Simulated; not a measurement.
# Cs5F30Bi5, a composed functional: a self-consistent calculation at fixed positions

Program: an electronic-structure code (development build), plane waves with its own PAW datasets. The cell is a slab in vacuum. It was generated, and needn't be a real material.

## Input

Lengths are in Å, energies in eV and positions fractional. Keys for the starting density, mixing and convergence are left out.

```yaml
crystal:
  lattice:
    - [5.437346, 0.0, 0.0]
    - [-0.682968, 5.384459, 0.0]
    - [0.0, 0.0, 41.77518888]
  atoms:
    - { symbol: Cs, position: [0.488784, 0.487687, 0.20347006] }
    - { symbol: Cs, position: [0.40388, 0.37155, 0.32509923] }
    - { symbol: Cs, position: [0.337246, 0.286185, 0.45242641] }
    - { symbol: Cs, position: [0.237599, 0.190702, 0.57527319] }
    - { symbol: Cs, position: [0.157227, 0.066838, 0.6982684] }
    - { symbol: F, position: [0.783792, 0.083451, 0.22449997] }
    - { symbol: F, position: [0.685934, 0.962162, 0.35355303] }
    - { symbol: F, position: [0.587918, 0.876217, 0.47516322] }
    - { symbol: F, position: [0.480956, 0.782936, 0.60275446] }
    - { symbol: F, position: [0.417401, 0.613624, 0.72445439] }
    - { symbol: F, position: [0.658904, 0.722396, 0.27982322] }
    - { symbol: F, position: [0.585435, 0.618896, 0.40150071] }
    - { symbol: F, position: [0.492163, 0.489926, 0.52611566] }
    - { symbol: F, position: [0.384735, 0.400645, 0.65055716] }
    - { symbol: F, position: [0.320502, 0.27221, 0.77175141] }
    - { symbol: F, position: [0.067091, 0.673998, 0.23725598] }
    - { symbol: F, position: [0.966019, 0.573394, 0.3604583] }
    - { symbol: F, position: [0.912496, 0.485598, 0.4833698] }
    - { symbol: F, position: [0.811327, 0.336214, 0.61021546] }
    - { symbol: F, position: [0.714451, 0.260491, 0.73282666] }
    - { symbol: F, position: [0.12641, 0.825635, 0.30057526] }
    - { symbol: F, position: [0.022001, 0.700373, 0.42388544] }
    - { symbol: F, position: [0.986908, 0.612773, 0.54800334] }
    - { symbol: F, position: [0.886465, 0.49692, 0.67164144] }
    - { symbol: F, position: [0.772223, 0.379405, 0.79652995] }
    - { symbol: F, position: [0.248167, 0.151872, 0.25262413] }
    - { symbol: F, position: [0.166974, 0.033641, 0.37525604] }
    - { symbol: F, position: [0.084123, 0.972733, 0.50167799] }
    - { symbol: F, position: [0.964896, 0.82465, 0.62572513] }
    - { symbol: F, position: [0.895985, 0.742641, 0.75015368] }
    - { symbol: F, position: [0.842455, 0.222258, 0.2927967] }
    - { symbol: F, position: [0.745018, 0.105999, 0.41502475] }
    - { symbol: F, position: [0.665293, 0.988792, 0.54154076] }
    - { symbol: F, position: [0.588129, 0.878663, 0.66166237] }
    - { symbol: F, position: [0.484971, 0.779563, 0.78934681] }
    - { symbol: Bi, position: [0.012919, 0.956559, 0.26603426] }
    - { symbol: Bi, position: [0.837046, 0.852139, 0.38958348] }
    - { symbol: Bi, position: [0.764159, 0.752707, 0.51382391] }
    - { symbol: Bi, position: [0.699518, 0.607221, 0.63731186] }
    - { symbol: Bi, position: [0.593717, 0.512552, 0.76542518] }
kpoints:
  mp_grid: { grid: [4, 4, 1], shift: [0.0, 0.5, 0.0] }
magnetization:
  spin_polarized: false
scf:
  occupations: { method: cold, width: 0.0855 }
  lower_state_search: "off"
hamiltonian:
  pseudopotentials: { kind: paw }
  xc: { exchange: { rpw86: 0.35, rpbe: 0.65 }, correlation: lyp }
efield:
  axis: 3
  dipole_correction: true
basis:
  ecutwfc: 420
```

## Result

- Free energy: -114949.4959 eV per cell, -2873.7374 eV per atom (its zero depends on the PAW datasets)
- Energy extrapolated to zero smearing: -114949.5091 eV per cell
- Valence electrons: 330
- k-points at the start of the run: 8
- Spin: not polarised

Electrons near each atom are the smooth valence density's integral over a sphere (radii in Å: Cs 1.40, F 0.96, Bi 1.40). The spheres may overlap, only waves up to 11 Å⁻¹ are summed, and the values aren't ionic charges.

| Atom | Electrons |
|---|---|
| Cs 1 | 6.64 |
| Cs 2 | 6.68 |
| Cs 3 | 6.68 |
| Cs 4 | 6.68 |
| Cs 5 | 6.67 |
| F 6 | 6.63 |
| F 7 | 6.79 |
| F 8 | 6.68 |
| F 9 | 6.66 |
| F 10 | 6.64 |
| F 11 | 6.62 |
| F 12 | 6.82 |
| F 13 | 6.69 |
| F 14 | 6.69 |
| F 15 | 6.74 |
| F 16 | 6.72 |
| F 17 | 6.67 |
| F 18 | 6.63 |
| F 19 | 6.69 |
| F 20 | 6.62 |
| F 21 | 6.86 |
| F 22 | 6.70 |
| F 23 | 6.65 |
| F 24 | 6.75 |
| F 25 | 6.76 |
| F 26 | 7.01 |
| F 27 | 6.69 |
| F 28 | 6.68 |
| F 29 | 6.81 |
| F 30 | 6.64 |
| F 31 | 6.65 |
| F 32 | 6.78 |
| F 33 | 6.76 |
| F 34 | 6.73 |
| F 35 | 6.69 |
| Bi 36 | 14.34 |
| Bi 37 | 13.95 |
| Bi 38 | 13.27 |
| Bi 39 | 13.69 |
| Bi 40 | 13.71 |

Long-wave Fourier components of the smooth valence density, as its integral over the cell times exp(-iG·r), in electrons:

| h k l | d, Å | Re | Im |
|---|---|---|---|
| 0 0 1 | 41.775 | -158 | 4.63 |
| 0 0 2 | 20.888 | -59.3 | 4.20 |
| 0 0 3 | 13.925 | 25.2 | -1.89 |
| 0 0 4 | 10.444 | 44.0 | -8.66 |
| 0 0 5 | 8.355 | 14.5 | -3.88 |
| 0 0 6 | 6.963 | -27.4 | 13.1 |
| 0 0 7 | 5.968 | -46.1 | 20.3 |
| 1 0 0 | 5.394 | 3.82 | 58.3 |
| 0 1 0 | 5.385 | -8.14 | 42.0 |
| 1 0 1 | 5.350 | -23.2 | -75.9 |
| 1 0 -1 | 5.350 | 1.44 | 6.62 |
| 0 1 1 | 5.340 | -0.94 | -79.8 |
| 0 1 -1 | 5.340 | -8.34 | 12.8 |
| 1 0 2 | 5.223 | 4.23 | 18.3 |

This state isn't known to be the ground state.
